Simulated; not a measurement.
# Sc4Pt6Si4, PBE: a self-consistent calculation at fixed positions

Program: an electronic-structure code (development build), plane waves with its own PAW datasets. The cell is strained, with displaced atoms. It was generated, and needn't be a real material.

## Input

Lengths are in Å, energies in eV and positions fractional. Keys for the starting density, mixing and convergence are left out.

```yaml
crystal:
  lattice:
    - [6.431768, -0.111514, -0.063885]
    - [-0.152465, 8.605479, 0.028103]
    - [-0.040576, 0.013055, 3.965866]
  atoms:
    - { symbol: Sc, position: [0.384291, 0.171289, 0.004747] }
    - { symbol: Sc, position: [0.599776, 0.81967, 0.991837] }
    - { symbol: Sc, position: [0.902136, 0.322963, 0.999499] }
    - { symbol: Sc, position: [0.133548, 0.667767, 0.998602] }
    - { symbol: Pt, position: [0.2001, 0.416875, 0.51602] }
    - { symbol: Pt, position: [0.808694, 0.589825, 0.471076] }
    - { symbol: Pt, position: [0.713736, 0.103118, 0.519264] }
    - { symbol: Pt, position: [0.322213, 0.910768, 0.485776] }
    - { symbol: Pt, position: [0.032488, 0.993005, 0.004267] }
    - { symbol: Pt, position: [0.489268, 0.503752, 0.972509] }
    - { symbol: Si, position: [0.057164, 0.159074, 0.515526] }
    - { symbol: Si, position: [0.943958, 0.85342, 0.534798] }
    - { symbol: Si, position: [0.553948, 0.342366, 0.506818] }
    - { symbol: Si, position: [0.460052, 0.650778, 0.521116] }
kpoints:
  mp_grid: { grid: [3, 2, 5], shift: [0.5, 0.5, 0.5] }
magnetization:
  spin_polarized: false
scf:
  occupations: { method: fermi_dirac }
  lower_state_search: "off"
hamiltonian:
  pseudopotentials: { kind: paw }
  xc: pbe
basis:
  ecutwfc: 420
```

## Result

- Free energy: -86239.0364 eV per cell, -6159.9312 eV per atom (its zero depends on the PAW datasets)
- Energy extrapolated to zero smearing: -86238.9844 eV per cell
- Valence electrons: 168
- k-points at the start of the run: 15
- Spin: not polarised

Electrons near each atom are the smooth valence density's integral over a sphere (radii in Å: Sc 1.40, Pt 1.40, Si 1.40). The spheres may overlap, only waves up to 11 Å⁻¹ are summed, and the values aren't ionic charges.

| Atom | Electrons |
|---|---|
| Sc 1 | 9.71 |
| Sc 2 | 9.72 |
| Sc 3 | 9.65 |
| Sc 4 | 9.66 |
| Pt 5 | 17.29 |
| Pt 6 | 17.19 |
| Pt 7 | 17.26 |
| Pt 8 | 17.18 |
| Pt 9 | 17.44 |
| Pt 10 | 17.51 |
| Si 11 | 4.26 |
| Si 12 | 4.06 |
| Si 13 | 4.10 |
| Si 14 | 4.42 |

Long-wave Fourier components of the smooth valence density, as its integral over the cell times exp(-iG·r), in electrons:

| h k l | d, Å | Re | Im |
|---|---|---|---|
| 0 1 0 | 8.601 | -1.49 | 0.29 |
| 1 0 0 | 6.428 | -1.01 | -5.52 |
| 1 -1 0 | 5.237 | 4.41 | 1.81 |
| 1 1 0 | 5.065 | 7.72 | -3.61 |
| 0 2 0 | 4.301 | 28.6 | -1.92 |
| 0 0 1 | 3.965 | -3.16 | 2.52 |
| 1 -2 0 | 3.634 | -24.8 | -5.30 |
| 0 1 1 | 3.609 | 3.13 | 0.22 |
| 0 1 -1 | 3.593 | -1.86 | 2.76 |
| 1 2 0 | 3.518 | 26.7 | -6.32 |
| 1 0 -1 | 3.405 | -1.01 | -3.08 |
| 1 0 1 | 3.345 | 0.05 | -8.10 |
| 2 0 0 | 3.214 | -4.72 | 1.74 |
| 1 -1 -1 | 3.192 | 29.4 | -3.10 |

This state isn't known to be the ground state.
